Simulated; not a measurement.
# WIrS4, a composed functional: a self-consistent calculation at fixed positions

Program: an electronic-structure code (development build), plane waves with its own PAW datasets. The cell is a crystal's, with a point defect. It was generated, and needn't be a real material.

## Input

Lengths are in Å, energies in eV and positions fractional. Keys for the starting density, mixing and convergence are left out.

```yaml
crystal:
  lattice:
    - [-0.01157, 5.533802, 0.02569]
    - [5.464693, -0.01157, -0.014729]
    - [2.740181, 2.737361, -5.047954]
  atoms:
    - { symbol: W, position: [0.002286, 0.976066, 0.012442] }
    - { symbol: Ir, position: [0.509277, 0.005834, 0.985319] }
    - { symbol: S, position: [0.351276, 0.342592, 0.746588] }
    - { symbol: S, position: [0.632236, 0.116614, 0.237635] }
    - { symbol: S, position: [0.893075, 0.882599, 0.760111] }
    - { symbol: S, position: [0.095188, 0.621491, 0.279017] }
kpoints:
  mp_grid: { grid: [4, 4, 4], shift: [0.0, 0.0, 0.5] }
magnetization:
  spin_polarized: false
scf:
  occupations: { method: methfessel_paxton, width: 0.052 }
  lower_state_search: "off"
hamiltonian:
  pseudopotentials: { kind: paw }
  xc: { exchange: r2scan, correlation: pbe }
basis:
  ecutwfc: 500
```

## Result

- Free energy: -25966.7857 eV per cell, -4327.7976 eV per atom (its zero depends on the PAW datasets)
- Energy extrapolated to zero smearing: -25966.7856 eV per cell
- Valence electrons: 55
- k-points at the start of the run: 32
- Spin: not polarised

Electrons near each atom are the smooth valence density's integral over a sphere (radii in Å: W 1.40, Ir 1.40, S 1.32). The spheres may overlap, only waves up to 11 Å⁻¹ are summed, and the values aren't ionic charges.

| Atom | Electrons |
|---|---|
| W 1 | 12.97 |
| Ir 2 | 16.16 |
| S 3 | 5.54 |
| S 4 | 5.45 |
| S 5 | 5.56 |
| S 6 | 5.44 |

Long-wave Fourier components of the smooth valence density, as its integral over the cell times exp(-iG·r), in electrons:

| h k l | d, Å | Re | Im |
|---|---|---|---|
| 0 0 1 | 5.053 | 24.3 | 0.48 |
| 1 0 0 | 4.873 | -1.47 | 0.62 |
| 1 0 1 | 4.835 | -2.07 | -0.28 |
| 0 1 1 | 4.818 | 25.9 | 1.69 |
| 0 1 0 | 4.796 | 24.8 | 0.48 |
| 1 -1 0 | 3.896 | -2.95 | -1.94 |
| 1 1 1 | 3.880 | -2.50 | 0.47 |
| 1 -1 -1 | 3.101 | -2.43 | -10.3 |
| 1 1 0 | 3.082 | -3.76 | 12.5 |
| 1 1 2 | 3.074 | -2.38 | -11.4 |
| 1 -1 1 | 3.070 | -2.30 | 8.25 |
| 1 0 -1 | 2.889 | -3.57 | 2.27 |
| 0 1 2 | 2.875 | 14.6 | 1.24 |
| 1 0 2 | 2.866 | -2.78 | -1.12 |

This state isn't known to be the ground state.
